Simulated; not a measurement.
# Rh2BaGe2, PBEsol: a self-consistent calculation at fixed positions

Program: an electronic-structure code (development build), plane waves with its own PAW datasets. The cell is a known structure type with other elements put in, at an estimated volume. It was generated, and needn't be a real material.

## Input

Lengths are in Å, energies in eV and positions fractional. Keys for the starting density, mixing and convergence are left out.

```yaml
crystal:
  lattice:
    - [0.0, 4.29494, 0.0]
    - [4.29494, 0.0, 0.0]
    - [2.14747, 2.14747, -6.17089]
  atoms:
    - { symbol: Rh, position: [0.75, 0.25, 0.5] }
    - { symbol: Rh, position: [0.25, 0.75, 0.5] }
    - { symbol: Ba, position: [0.0, 0.0, 0.0] }
    - { symbol: Ge, position: [0.319, 0.319, 0.362] }
    - { symbol: Ge, position: [0.681, 0.681, 0.638] }
kpoints:
  mp_grid: { grid: [5, 5, 3], shift: [0.5, 0.5, 0.0] }
magnetization:
  spin_polarized: false
scf:
  occupations: { method: methfessel_paxton, width: 0.1116 }
  lower_state_search: "off"
hamiltonian:
  pseudopotentials: { kind: paw }
  xc: pbesol
basis:
  ecutwfc: 420
```

## Result

- Free energy: -27049.5721 eV per cell, -5409.9144 eV per atom (its zero depends on the PAW datasets)
- Energy extrapolated to zero smearing: -27049.5731 eV per cell
- Valence electrons: 72
- k-points at the start of the run: 24
- Spin: not polarised

Electrons near each atom are the smooth valence density's integral over a sphere (radii in Å: Rh 1.40, Ba 1.40, Ge 1.40). The spheres may overlap, only waves up to 11 Å⁻¹ are summed, and the values aren't ionic charges.

| Atom | Electrons |
|---|---|
| Rh 1 | 16.65 |
| Rh 2 | 16.65 |
| Ba 3 | 7.35 |
| Ge 4 | 13.59 |
| Ge 5 | 13.59 |

Long-wave Fourier components of the smooth valence density, as its integral over the cell times exp(-iG·r), in electrons:

| h k l | d, Å | Re | Im |
|---|---|---|---|
| 0 0 1 | 6.171 | -39.2 | 0.00 |
| 0 1 0 | 4.056 | -4.16 | 0.00 |
| 0 1 1 | 4.056 | -4.16 | 0.00 |
| 1 0 0 | 4.056 | -4.16 | 0.00 |
| 1 0 1 | 4.056 | -4.16 | 0.00 |
| 0 0 2 | 3.085 | 22.0 | 0.00 |
| 1 1 1 | 3.037 | 1.27 | 0.00 |
| 1 -1 0 | 3.037 | 1.27 | 0.00 |
| 0 1 2 | 2.971 | 21.8 | 0.00 |
| 0 1 -1 | 2.971 | 21.8 | 0.00 |
| 1 0 2 | 2.971 | 21.8 | 0.00 |
| 1 0 -1 | 2.971 | 21.8 | 0.00 |
| 1 1 0 | 2.725 | 10.7 | 0.00 |
| 1 1 2 | 2.725 | 10.7 | 0.00 |

This state isn't known to be the ground state.
